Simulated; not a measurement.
# Au4Sb8, PBE with spin-orbit coupling: a self-consistent calculation at fixed positions

Program: an electronic-structure code (development build), plane waves with its own PAW datasets. The cell matches entry 9014306 of the Crystallography Open Database, at 0.971 times its volume per atom.

## Input

Lengths are in Å, energies in eV and positions fractional. Keys for the starting density, mixing and convergence are left out.

```yaml
crystal:
  lattice:
    - [6.593443, 0.0, 0.0]
    - [0.0, 6.593443, 0.0]
    - [0.0, 0.0, 6.593443]
  atoms:
    - { symbol: Au, position: [0.0, 0.0, 0.0] }
    - { symbol: Au, position: [0.5, 0.0, 0.5] }
    - { symbol: Au, position: [0.5, 0.5, 0.0] }
    - { symbol: Au, position: [0.0, 0.5, 0.5] }
    - { symbol: Sb, position: [0.376, 0.376, 0.376] }
    - { symbol: Sb, position: [0.124, 0.624, 0.876] }
    - { symbol: Sb, position: [0.876, 0.124, 0.624] }
    - { symbol: Sb, position: [0.624, 0.876, 0.124] }
    - { symbol: Sb, position: [0.624, 0.624, 0.624] }
    - { symbol: Sb, position: [0.876, 0.376, 0.124] }
    - { symbol: Sb, position: [0.124, 0.876, 0.376] }
    - { symbol: Sb, position: [0.376, 0.124, 0.876] }
kpoints:
  mp_grid: { grid: [3, 3, 3], shift: [0.5, 0.5, 0.5] }
magnetization:
  noncollinear: true
  spin_orbit: true
scf:
  occupations: { method: fermi_dirac, width: 0.0246 }
hamiltonian:
  pseudopotentials: { kind: paw_fr }
  xc: pbe
basis:
  ecutwfc: 420
```

## Result

- Free energy: -104642.6508 eV per cell, -8720.2209 eV per atom (its zero depends on the PAW datasets)
- Energy extrapolated to zero smearing: -104642.6274 eV per cell
- Valence electrons: 196
- k-points at the start of the run: 4
- Spin: spinor wavefunctions, with every site's spin moment under 0.01 μB

Electrons near each atom are the smooth valence density's integral over a sphere (radii in Å: Au 1.40, Sb 1.40). The spheres may overlap, only waves up to 11 Å⁻¹ are summed, and the values aren't ionic charges.

| Atom | Electrons |
|---|---|
| Au 1 | 18.03 |
| Au 2 | 18.03 |
| Au 3 | 18.03 |
| Au 4 | 18.03 |
| Sb 5 | 13.13 |
| Sb 6 | 13.13 |
| Sb 7 | 13.13 |
| Sb 8 | 13.13 |
| Sb 9 | 13.13 |
| Sb 10 | 13.13 |
| Sb 11 | 13.13 |
| Sb 12 | 13.13 |

Long-wave Fourier components of the smooth valence density, as its integral over the cell times exp(-iG·r), in electrons:

| h k l | d, Å | Re | Im |
|---|---|---|---|
| 1 1 1 | 3.807 | 25.3 | 0.00 |
| 1 1 -1 | 3.807 | 25.3 | 0.00 |
| 1 -1 1 | 3.807 | 25.3 | 0.00 |
| 1 -1 -1 | 3.807 | 25.3 | 0.00 |
| 0 0 2 | 3.297 | 51.5 | 0.00 |
| 0 2 0 | 3.297 | 51.5 | 0.00 |
| 2 0 0 | 3.297 | 51.5 | 0.00 |
| 0 2 1 | 2.949 | 49.0 | 0.00 |
| 0 2 -1 | 2.949 | -49.0 | 0.00 |
| 1 0 2 | 2.949 | 49.0 | 0.00 |
| 1 0 -2 | 2.949 | -49.0 | 0.00 |
| 2 1 0 | 2.949 | 49.0 | 0.00 |
| 2 -1 0 | 2.949 | -49.0 | 0.00 |
| 1 1 2 | 2.692 | -32.2 | 0.00 |

This state isn't known to be the ground state.
